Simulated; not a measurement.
# Pb2Sb2O3Cl2, PBE: a self-consistent calculation at fixed positions

Program: an electronic-structure code (development build), plane waves with its own PAW datasets. The cell is a crystal's, with a point defect. It was generated, and needn't be a real material.

## Input

Lengths are in Å, energies in eV and positions fractional. Keys for the starting density, mixing and convergence are left out.

```yaml
crystal:
  lattice:
    - [5.611089, -0.005079, -0.01542]
    - [2.811094, -6.075578, 0.048611]
    - [0.014993, 0.050116, -5.196202]
  atoms:
    - { symbol: Pb, position: [0.362726, 0.241004, 0.756956] }
    - { symbol: Pb, position: [0.601889, 0.77334, 0.224987] }
    - { symbol: Sb, position: [0.073956, 0.834295, 0.739925] }
    - { symbol: Sb, position: [0.926927, 0.154879, 0.243826] }
    - { symbol: O, position: [0.20679, 0.00099, 7.1e-05] }
    - { symbol: O, position: [0.756995, 0.010745, 0.995973] }
    - { symbol: O, position: [0.222046, 0.01929, 0.475234] }
    - { symbol: Cl, position: [0.739007, 0.500346, 0.756148] }
    - { symbol: Cl, position: [0.255185, 0.507135, 0.238574] }
kpoints:
  mp_grid: { grid: [4, 3, 4], shift: [0.5, 0.0, 0.0] }
magnetization:
  spin_polarized: false
scf:
  occupations: { method: fermi_dirac }
  lower_state_search: "off"
hamiltonian:
  pseudopotentials: { kind: paw }
  xc: pbe
basis:
  ecutwfc: 420
```

## Result

- Free energy: -40643.8632 eV per cell, -4515.9848 eV per atom (its zero depends on the PAW datasets)
- Energy extrapolated to zero smearing: -40643.8551 eV per cell
- Valence electrons: 90
- k-points at the start of the run: 24
- Spin: not polarised

Electrons near each atom are the smooth valence density's integral over a sphere (radii in Å: Pb 1.40, Sb 1.40, O 0.95, Cl 1.28). The spheres may overlap, only waves up to 11 Å⁻¹ are summed, and the values aren't ionic charges.

| Atom | Electrons |
|---|---|
| Pb 1 | 11.84 |
| Pb 2 | 11.87 |
| Sb 3 | 13.10 |
| Sb 4 | 13.54 |
| O 5 | 5.80 |
| O 6 | 5.71 |
| O 7 | 5.74 |
| Cl 8 | 6.20 |
| Cl 9 | 6.20 |

Long-wave Fourier components of the smooth valence density, as its integral over the cell times exp(-iG·r), in electrons:

| h k l | d, Å | Re | Im |
|---|---|---|---|
| 0 1 0 | 6.072 | 20.7 | -0.46 |
| 0 0 1 | 5.196 | 7.90 | -0.63 |
| 1 1 0 | 5.097 | 7.41 | -5.63 |
| 1 0 0 | 5.090 | 7.86 | -6.85 |
| 0 1 -1 | 3.985 | 3.99 | 2.46 |
| 0 1 1 | 3.911 | 5.23 | -1.73 |
| 1 0 1 | 3.660 | 10.4 | 6.68 |
| 1 1 -1 | 3.644 | 14.3 | 5.03 |
| 1 1 1 | 3.634 | -14.0 | 2.54 |
| 1 0 -1 | 3.612 | -12.3 | 4.79 |
| 1 2 0 | 3.286 | 10.6 | -4.33 |
| 1 -1 0 | 3.280 | 14.3 | -2.78 |
| 0 2 0 | 3.036 | -1.81 | -1.27 |
| 2 1 0 | 2.805 | 24.4 | 0.57 |

This state isn't known to be the ground state.
